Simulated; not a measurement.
# Cd3Ta, r2SCAN +U with spin-orbit coupling: a self-consistent calculation at fixed positions

Program: an electronic-structure code (development build), plane waves with its own PAW datasets. The cell is a known structure type with other elements put in, at an estimated volume. It was generated, and needn't be a real material.

## Input

Lengths are in Å, energies in eV and positions fractional. Keys for the starting density, mixing and convergence are left out.

```yaml
crystal:
  lattice:
    - [4.276722, 0.0, 0.0]
    - [0.0, 4.276722, 0.0]
    - [0.0, 0.0, 4.276722]
  atoms:
    - { symbol: Cd, position: [0.0, 0.5, 0.5] }
    - { symbol: Cd, position: [0.5, 0.0, 0.5] }
    - { symbol: Cd, position: [0.5, 0.5, 0.0] }
    - { symbol: Ta, position: [0.0, 0.0, 0.0] }
kpoints:
  mp_grid: { grid: [4, 4, 4], shift: [0.0, 0.0, 0.0] }
magnetization:
  noncollinear: true
  spin_orbit: true
scf:
  occupations: { method: fermi_dirac }
hamiltonian:
  pseudopotentials: { kind: paw_fr }
  xc: r2scan
  hubbard:
    projectors: all-electron-ortho-atomic
    sites: [{ species: Ta, l: d, u: 3.59, j: 0.44 }]
basis:
  ecutwfc: 500
```

## Result

- Free energy: -34695.9404 eV per cell, -8673.9851 eV per atom (its zero depends on the PAW datasets)
- Energy extrapolated to zero smearing: -34695.9096 eV per cell
- Valence electrons: 73
- k-points at the start of the run: 10
- Spin: spinor wavefunctions, with every site's spin moment under 0.01 μB

Electrons near each atom are the smooth valence density's integral over a sphere (radii in Å: Cd 1.40, Ta 1.40). The spheres may overlap, only waves up to 11 Å⁻¹ are summed, and the values aren't ionic charges.

| Atom | Electrons |
|---|---|
| Cd 1 | 18.91 |
| Cd 2 | 18.91 |
| Cd 3 | 18.91 |
| Ta 4 | 10.93 |

Eigenvalues of the Hubbard occupation matrices (spin and orbital together):

- Ta 4 5d: 0.32 0.32 0.32 0.32 0.46 0.46 0.66 0.66 0.66 0.66

Long-wave Fourier components of the smooth valence density, as its integral over the cell times exp(-iG·r), in electrons:

| h k l | d, Å | Re | Im |
|---|---|---|---|
| 0 0 1 | 4.277 | -7.11 | 0.00 |
| 0 1 0 | 4.277 | -7.11 | 0.00 |
| 1 0 0 | 4.277 | -7.11 | 0.00 |
| 0 1 1 | 3.024 | -7.06 | 0.00 |
| 0 1 -1 | 3.024 | -7.06 | 0.00 |
| 1 0 1 | 3.024 | -7.06 | 0.00 |
| 1 0 -1 | 3.024 | -7.06 | 0.00 |
| 1 1 0 | 3.024 | -7.06 | 0.00 |
| 1 -1 0 | 3.024 | -7.06 | 0.00 |
| 1 1 1 | 2.469 | 39.6 | 0.00 |
| 1 1 -1 | 2.469 | 39.6 | 0.00 |
| 1 -1 1 | 2.469 | 39.6 | 0.00 |
| 1 -1 -1 | 2.469 | 39.6 | 0.00 |
| 0 0 2 | 2.138 | 33.8 | 0.00 |

A later search on this cell and these settings reached a lower state, so the state above isn't the ground state.
